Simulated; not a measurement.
# Ir4S8, PBE: a self-consistent calculation at fixed positions

Program: an electronic-structure code (development build), plane waves with its own PAW datasets. The cell is a known structure type with other elements put in, then strained and with its atoms displaced. It was generated, and needn't be a real material.

## Input

Lengths are in Å, energies in eV and positions fractional. Keys for the starting density, mixing and convergence are left out.

```yaml
crystal:
  lattice:
    - [5.474545, 0.054905, -0.028406]
    - [0.054905, 5.552074, -0.005506]
    - [-0.028406, -0.005506, 5.420931]
  atoms:
    - { symbol: Ir, position: [0.008248, 0.99228, 0.009264] }
    - { symbol: Ir, position: [0.491338, 0.996372, 0.503537] }
    - { symbol: Ir, position: [0.49756, 0.506314, 0.001272] }
    - { symbol: Ir, position: [0.001904, 0.492286, 0.492066] }
    - { symbol: S, position: [0.362248, 0.37387, 0.403809] }
    - { symbol: S, position: [0.127981, 0.62002, 0.883432] }
    - { symbol: S, position: [0.912064, 0.11841, 0.603618] }
    - { symbol: S, position: [0.609124, 0.871065, 0.132574] }
    - { symbol: S, position: [0.615406, 0.597588, 0.59769] }
    - { symbol: S, position: [0.902886, 0.370284, 0.091359] }
    - { symbol: S, position: [0.098087, 0.894188, 0.374459] }
    - { symbol: S, position: [0.374645, 0.125236, 0.875667] }
kpoints:
  mp_grid: { grid: [4, 3, 4], shift: [0.5, 0.0, 0.0] }
magnetization:
  spin_polarized: false
scf:
  occupations: { method: fermi_dirac }
  lower_state_search: "off"
hamiltonian:
  pseudopotentials: { kind: paw }
  xc: pbe
basis:
  ecutwfc: 420
```

## Result

- Free energy: -54957.1685 eV per cell, -4579.7640 eV per atom (its zero depends on the PAW datasets)
- Energy extrapolated to zero smearing: -54957.0479 eV per cell
- Valence electrons: 116
- k-points at the start of the run: 24
- Spin: not polarised

Electrons near each atom are the smooth valence density's integral over a sphere (radii in Å: Ir 1.40, S 1.32). The spheres may overlap, only waves up to 11 Å⁻¹ are summed, and the values aren't ionic charges.

| Atom | Electrons |
|---|---|
| Ir 1 | 16.83 |
| Ir 2 | 16.61 |
| Ir 3 | 16.58 |
| Ir 4 | 16.77 |
| S 5 | 6.07 |
| S 6 | 6.00 |
| S 7 | 5.96 |
| S 8 | 5.88 |
| S 9 | 5.87 |
| S 10 | 5.90 |
| S 11 | 6.17 |
| S 12 | 5.90 |

Long-wave Fourier components of the smooth valence density, as its integral over the cell times exp(-iG·r), in electrons:

| h k l | d, Å | Re | Im |
|---|---|---|---|
| 0 1 0 | 5.551 | -0.05 | -0.14 |
| 1 0 0 | 5.473 | 1.31 | -3.63 |
| 0 0 1 | 5.421 | -0.73 | -1.36 |
| 1 1 0 | 3.937 | -0.16 | -2.60 |
| 0 1 -1 | 3.882 | -1.25 | 2.61 |
| 0 1 1 | 3.875 | 0.86 | 0.89 |
| 1 0 -1 | 3.872 | -0.60 | 1.39 |
| 1 -1 0 | 3.859 | 1.68 | 0.59 |
| 1 0 1 | 3.832 | 1.00 | -1.81 |
| 1 1 -1 | 3.199 | 33.4 | 0.61 |
| 1 1 1 | 3.172 | 33.1 | 0.74 |
| 1 -1 -1 | 3.153 | 30.4 | 0.24 |
| 1 -1 1 | 3.135 | 32.3 | -1.18 |
| 0 2 0 | 2.776 | 37.8 | 1.53 |

This state isn't known to be the ground state.
